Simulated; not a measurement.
# O4Se2Ce4, PBE: a self-consistent calculation at fixed positions

Program: an electronic-structure code (development build), plane waves with its own PAW datasets. The cell is a known structure type with other elements put in, at an estimated volume. It was generated, and needn't be a real material.

## Input

Lengths are in Å, energies in eV and positions fractional. Keys for the starting density, mixing and convergence are left out.

```yaml
crystal:
  lattice:
    - [2.00205843, 3.46767072, 0.0]
    - [-2.00205843, 3.46767072, 6.89000393]
    - [4.00411686, 0.0, 6.89000393]
  atoms:
    - { symbol: O, position: [0.18, 0.4867, 0.1533] }
    - { symbol: O, position: [0.68, 0.9867, 0.6533] }
    - { symbol: O, position: [0.32, 0.0133, 0.3467] }
    - { symbol: O, position: [0.82, 0.5133, 0.8467] }
    - { symbol: Se, position: [0.0, 0.0, 0.0] }
    - { symbol: Se, position: [0.5, 0.5, 0.5] }
    - { symbol: Ce, position: [0.355, 0.3117, 0.9783] }
    - { symbol: Ce, position: [0.855, 0.8117, 0.4783] }
    - { symbol: Ce, position: [0.145, 0.1883, 0.5217] }
    - { symbol: Ce, position: [0.645, 0.6883, 0.0217] }
kpoints:
  mp_grid: { grid: [5, 3, 3], shift: [0.0, 0.5, 0.5] }
magnetization:
  spin_polarized: true
scf:
  occupations: { method: fermi_dirac }
hamiltonian:
  pseudopotentials: { kind: paw }
  xc: pbe
basis:
  ecutwfc: 420
```

## Result

- Free energy: -39530.1443 eV per cell, -3953.0144 eV per atom (its zero depends on the PAW datasets)
- Energy extrapolated to zero smearing: -39529.8475 eV per cell
- Valence electrons: 104
- k-points at the start of the run: 23
- Spin: collinear
- Total spin moment of the cell: about 3.9 μB

Electrons near each atom are the smooth valence density's integral over a sphere (radii in Å: O 0.95, Se 1.40, Ce 1.40). The spheres may overlap, only waves up to 11 Å⁻¹ are summed, and the values aren't ionic charges. The spin moments are the program's own, from other spheres that don't overlap.

| Atom | Electrons | Spin moment, μB |
|---|---|---|
| O 1 | 5.68 | -0.02 |
| O 2 | 5.68 | -0.02 |
| O 3 | 5.68 | -0.02 |
| O 4 | 5.68 | -0.02 |
| Se 5 | 15.13 | -0.02 |
| Se 6 | 15.13 | -0.02 |
| Ce 7 | 9.40 | 0.78 |
| Ce 8 | 9.40 | 0.78 |
| Ce 9 | 9.40 | 0.78 |
| Ce 10 | 9.40 | 0.78 |

Long-wave Fourier components of the smooth valence density, as its integral over the cell times exp(-iG·r), in electrons:

| h k l | d, Å | Re | Im |
|---|---|---|---|
| 0 1 1 | 6.890 | 5.36 | 0.00 |
| 1 0 1 | 3.468 | 2.58 | 0.00 |
| 1 1 0 | 3.468 | 2.58 | 0.00 |
| 0 1 -1 | 3.468 | 2.55 | 0.00 |
| 0 2 2 | 3.445 | 0.26 | 0.00 |
| 1 -1 0 | 3.098 | 34.7 | 0.00 |
| 1 0 -1 | 3.098 | 26.8 | 0.00 |
| 1 1 2 | 3.098 | 26.8 | 0.00 |
| 1 2 1 | 3.098 | 34.7 | 0.00 |
| 0 0 2 | 3.098 | 34.7 | 0.00 |
| 0 2 0 | 3.098 | 26.8 | 0.00 |
| 1 -2 -1 | 2.444 | 33.4 | 0.00 |
| 1 -1 -2 | 2.444 | 17.5 | 0.00 |
| 1 2 3 | 2.444 | 17.5 | 0.00 |

This state isn't known to be the ground state. An open f shell has many self-consistent states, and a run often ends in a higher one.
